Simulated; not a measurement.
# PbK3Cs, r2SCAN: a self-consistent calculation at fixed positions

Program: an electronic-structure code (development build), plane waves with its own PAW datasets. The cell is a known structure type with other elements put in, at an estimated volume. It was generated, and needn't be a real material.

## Input

Lengths are in Å, energies in eV and positions fractional. Keys for the starting density, mixing and convergence are left out.

```yaml
crystal:
  lattice:
    - [5.935971, 0.0, 0.0]
    - [0.0, 5.935971, 0.0]
    - [0.0, 0.0, 5.935971]
  atoms:
    - { symbol: Pb, position: [0.5, 0.5, 0.5] }
    - { symbol: K, position: [0.0, 0.5, 0.5] }
    - { symbol: K, position: [0.5, 0.0, 0.5] }
    - { symbol: K, position: [0.5, 0.5, 0.0] }
    - { symbol: Cs, position: [0.0, 0.0, 0.0] }
kpoints:
  mp_grid: { grid: [3, 3, 3], shift: [0.0, 0.0, 0.0] }
magnetization:
  spin_polarized: false
scf:
  occupations: { method: fermi_dirac }
  lower_state_search: "off"
hamiltonian:
  pseudopotentials: { kind: paw }
  xc: r2scan
basis:
  ecutwfc: 500
```

## Result

- Free energy: -22232.1313 eV per cell, -4446.4263 eV per atom (its zero depends on the PAW datasets)
- Energy extrapolated to zero smearing: -22232.0626 eV per cell
- Valence electrons: 50
- k-points at the start of the run: 4
- Spin: not polarised

Electrons near each atom are the smooth valence density's integral over a sphere (radii in Å: Pb 1.40, K 1.40, Cs 1.40). The spheres may overlap, only waves up to 11 Å⁻¹ are summed, and the values aren't ionic charges.

| Atom | Electrons |
|---|---|
| Pb 1 | 12.29 |
| K 2 | 7.95 |
| K 3 | 7.95 |
| K 4 | 7.95 |
| Cs 5 | 6.67 |

Long-wave Fourier components of the smooth valence density, as its integral over the cell times exp(-iG·r), in electrons:

| h k l | d, Å | Re | Im |
|---|---|---|---|
| 0 0 1 | 5.936 | -13.1 | 0.00 |
| 0 1 0 | 5.936 | -13.1 | 0.00 |
| 1 0 0 | 5.936 | -13.1 | 0.00 |
| 0 1 1 | 4.197 | 8.59 | 0.00 |
| 0 1 -1 | 4.197 | 8.59 | 0.00 |
| 1 0 1 | 4.197 | 8.59 | 0.00 |
| 1 0 -1 | 4.197 | 8.59 | 0.00 |
| 1 1 0 | 4.197 | 8.59 | 0.00 |
| 1 -1 0 | 4.197 | 8.59 | 0.00 |
| 1 1 1 | 3.427 | 12.1 | 0.00 |
| 1 1 -1 | 3.427 | 12.1 | 0.00 |
| 1 -1 1 | 3.427 | 12.1 | 0.00 |
| 1 -1 -1 | 3.427 | 12.1 | 0.00 |
| 0 0 2 | 2.968 | 25.0 | 0.00 |

This state isn't known to be the ground state.
